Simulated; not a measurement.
# Nb6C5, r2SCAN: a self-consistent calculation at fixed positions

Program: an electronic-structure code (development build), plane waves with its own PAW datasets. The cell is a slab in vacuum. It was generated, and needn't be a real material.

## Input

Lengths are in Å, energies in eV and positions fractional. Keys for the starting density, mixing and convergence are left out.

```yaml
crystal:
  lattice:
    - [5.441137, 0.0, 0.0]
    - [2.794254, -4.630784, 0.0]
    - [0.0, 0.0, 20.82124552]
  atoms:
    - { symbol: Nb, position: [0.662974, 0.951684, 0.40823687] }
    - { symbol: Nb, position: [0.63173, 0.650184, 0.52651258] }
    - { symbol: Nb, position: [0.322398, 0.292724, 0.52706785] }
    - { symbol: Nb, position: [0.342847, 0.613635, 0.40956001] }
    - { symbol: C, position: [0.672192, 0.281197, 0.46697544] }
    - { symbol: C, position: [0.323986, 0.955181, 0.46585249] }
    - { symbol: C, position: [0.305845, 0.621233, 0.59176314] }
    - { symbol: C, position: [0.633309, 0.969737, 0.58709523] }
    - { symbol: Nb, position: [0.995994, 0.301476, 0.41217635] }
    - { symbol: Nb, position: [0.97712, 0.971609, 0.52610271] }
    - { symbol: C, position: [0.96728, 0.653425, 0.46739335] }
kpoints:
  mp_grid: { grid: [4, 4, 1], shift: [0.0, 0.5, 0.0] }
magnetization:
  spin_polarized: false
scf:
  occupations: { method: gaussian, width: 0.0265 }
  lower_state_search: "off"
hamiltonian:
  pseudopotentials: { kind: paw }
  xc: r2scan
efield:
  axis: 3
  dipole_correction: true
  amplitude: 0.113
basis:
  ecutwfc: 500
```

## Result

- Free energy: -28634.1758 eV per cell, -2603.1069 eV per atom (its zero depends on the PAW datasets)
- Energy extrapolated to zero smearing: -28634.1748 eV per cell
- Valence electrons: 98
- k-points at the start of the run: 8
- Spin: not polarised

Electrons near each atom are the smooth valence density's integral over a sphere (radii in Å: Nb 1.40, C 1.06). The spheres may overlap, only waves up to 11 Å⁻¹ are summed, and the values aren't ionic charges.

| Atom | Electrons |
|---|---|
| Nb 1 | 11.60 |
| Nb 2 | 11.75 |
| Nb 3 | 11.69 |
| Nb 4 | 11.50 |
| C 5 | 4.17 |
| C 6 | 4.19 |
| C 7 | 3.47 |
| C 8 | 3.62 |
| Nb 9 | 11.57 |
| Nb 10 | 11.73 |
| C 11 | 4.15 |

Long-wave Fourier components of the smooth valence density, as its integral over the cell times exp(-iG·r), in electrons:

| h k l | d, Å | Re | Im |
|---|---|---|---|
| 0 0 1 | 20.821 | -88.4 | -12.4 |
| 0 0 2 | 10.411 | 63.8 | 18.9 |
| 0 0 3 | 6.940 | -33.4 | -16.7 |
| 0 0 4 | 5.205 | 7.23 | 7.32 |
| 1 1 0 | 4.724 | -0.35 | 3.19 |
| 1 0 0 | 4.659 | -5.12 | 0.23 |
| 0 1 0 | 4.631 | 1.62 | 3.61 |
| 1 1 1 | 4.607 | -1.58 | -1.99 |
| 1 1 -1 | 4.607 | 2.17 | -3.16 |
| 1 0 1 | 4.546 | 5.19 | -1.79 |
| 1 0 -1 | 4.546 | 3.47 | 1.24 |
| 0 1 1 | 4.520 | -2.94 | -2.07 |
| 0 1 -1 | 4.520 | -0.27 | -3.95 |
| 1 1 2 | 4.302 | 3.03 | 0.13 |

This state isn't known to be the ground state.
